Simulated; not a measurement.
# Ba2Zn2S2O2, PBE: a self-consistent calculation at fixed positions

Program: an electronic-structure code (development build), plane waves with its own PAW datasets. The cell is strained, with displaced atoms. It was generated, and needn't be a real material. It carries a charge of +2 e.

## Input

Lengths are in Å, energies in eV and positions fractional. Keys for the starting density, mixing and convergence are left out.

```yaml
crystal:
  lattice:
    - [3.928355, -0.088595, -0.011263]
    - [2.107897, -6.663452, -0.058717]
    - [0.017391, -0.050529, -6.019713]
  atoms:
    - { symbol: Ba, position: [0.390525, 0.215832, 0.751854] }
    - { symbol: Ba, position: [0.621318, 0.783713, 0.251612] }
    - { symbol: Zn, position: [0.090898, 0.808851, 0.747979] }
    - { symbol: Zn, position: [0.909791, 0.190041, 0.252425] }
    - { symbol: S, position: [0.69757, 0.609924, 0.748345] }
    - { symbol: S, position: [0.306935, 0.385105, 0.258807] }
    - { symbol: O, position: [0.993989, 0.999026, 0.005142] }
    - { symbol: O, position: [0.002538, 0.996874, 0.498661] }
kpoints:
  mp_grid: { grid: [5, 3, 3], shift: [0.0, 0.5, 0.0] }
magnetization:
  spin_polarized: false
scf:
  occupations: { method: gaussian, width: 0.0131 }
  lower_state_search: "off"
hamiltonian:
  pseudopotentials: { kind: paw }
  xc: pbe
total_charge: 2
basis:
  ecutwfc: 420
```

## Result

- Free energy: -21500.0898 eV per cell, -2687.5112 eV per atom (its zero depends on the PAW datasets)
- Energy extrapolated to zero smearing: -21500.0894 eV per cell
- Valence electrons: 66
- k-points at the start of the run: 23
- Spin: not polarised

Electrons near each atom are the smooth valence density's integral over a sphere (radii in Å: Ba 1.40, Zn 1.40, S 1.32, O 0.95). The spheres may overlap, only waves up to 11 Å⁻¹ are summed, and the values aren't ionic charges.

| Atom | Electrons |
|---|---|
| Ba 1 | 7.29 |
| Ba 2 | 7.29 |
| Zn 3 | 11.52 |
| Zn 4 | 11.58 |
| S 5 | 5.13 |
| S 6 | 5.14 |
| O 7 | 5.54 |
| O 8 | 5.57 |

Long-wave Fourier components of the smooth valence density, as the integral over the cell of the density times exp(-iG·r), in electrons:

| h k l | d, Å | Re | Im |
|---|---|---|---|
| 0 1 0 | 6.614 | 14.9 | 0.06 |
| 0 0 1 | 6.019 | -0.61 | -0.23 |
| 0 1 1 | 4.488 | -12.3 | -0.41 |
| 0 1 -1 | 4.416 | 12.5 | 0.31 |
| 1 1 0 | 3.809 | 14.7 | 0.54 |
| 1 0 0 | 3.719 | 16.1 | 0.38 |
| 0 2 0 | 3.307 | -9.85 | 0.17 |
| 1 1 1 | 3.233 | -9.50 | 0.10 |
| 1 1 -1 | 3.205 | 9.18 | 0.16 |
| 1 0 1 | 3.164 | 8.80 | -0.01 |
| 1 0 -1 | 3.163 | -9.09 | 0.62 |
| 0 0 2 | 3.010 | -19.8 | 0.21 |
| 1 2 0 | 2.998 | 12.1 | 0.29 |
| 0 2 1 | 2.918 | -3.39 | -0.34 |

This state isn't known to be the ground state.
